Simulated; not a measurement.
# Ir2Si2Ho, r2SCAN: a self-consistent calculation at fixed positions

Program: an electronic-structure code (development build), plane waves with its own PAW datasets. The cell is a known structure type with other elements put in, at an estimated volume. It was generated, and needn't be a real material.

## Input

Lengths are in Å, energies in eV and positions fractional. Keys for the starting density, mixing and convergence are left out.

```yaml
crystal:
  lattice:
    - [0.0, 4.235786, 0.0]
    - [4.235786, 0.0, 0.0]
    - [2.117893, 2.117893, -4.858359]
  atoms:
    - { symbol: Ir, position: [0.75, 0.25, 0.5] }
    - { symbol: Ir, position: [0.25, 0.75, 0.5] }
    - { symbol: Si, position: [0.369, 0.369, 0.262] }
    - { symbol: Si, position: [0.631, 0.631, 0.738] }
    - { symbol: Ho, position: [0.0, 0.0, 0.0] }
kpoints:
  mp_grid: { grid: [5, 5, 4], shift: [0.5, 0.5, 0.5] }
magnetization:
  spin_polarized: false
scf:
  occupations: { method: cold, width: 0.0121 }
hamiltonian:
  pseudopotentials: { kind: paw }
  xc: r2scan
basis:
  ecutwfc: 500
```

## Result

- Free energy: -36508.6299 eV per cell, -7301.7260 eV per atom (its zero depends on the PAW datasets)
- Energy extrapolated to zero smearing: -36508.6293 eV per cell
- Valence electrons: 63
- k-points at the start of the run: 50 (the crystal's symmetry wasn't imposed)
- Spin: not polarised

Electrons near each atom are the smooth valence density's integral over a sphere (radii in Å: Ir 1.40, Si 1.40, Ho 1.40). The spheres may overlap, only waves up to 11 Å⁻¹ are summed, and the values aren't ionic charges.

| Atom | Electrons |
|---|---|
| Ir 1 | 16.21 |
| Ir 2 | 16.21 |
| Si 3 | 3.90 |
| Si 4 | 3.90 |
| Ho 5 | 18.86 |

Long-wave Fourier components of the smooth valence density, as its integral over the cell times exp(-iG·r), in electrons:

| h k l | d, Å | Re | Im |
|---|---|---|---|
| 0 0 1 | 4.858 | -10.5 | 0.00 |
| 0 1 0 | 3.883 | 13.2 | 0.00 |
| 0 1 1 | 3.883 | 13.2 | 0.00 |
| 1 0 0 | 3.883 | 13.2 | 0.00 |
| 1 0 1 | 3.883 | 13.2 | 0.00 |
| 1 1 1 | 2.995 | -4.38 | 0.00 |
| 1 -1 0 | 2.995 | -4.37 | 0.00 |
| 0 1 2 | 2.573 | 13.0 | 0.00 |
| 0 1 -1 | 2.573 | 13.0 | 0.00 |
| 1 0 2 | 2.573 | 13.0 | 0.00 |
| 1 0 -1 | 2.573 | 13.0 | 0.00 |
| 1 1 0 | 2.550 | 28.4 | 0.00 |
| 1 1 2 | 2.550 | 28.4 | 0.00 |
| 1 -1 1 | 2.550 | 28.4 | 0.00 |

This state isn't known to be the ground state.
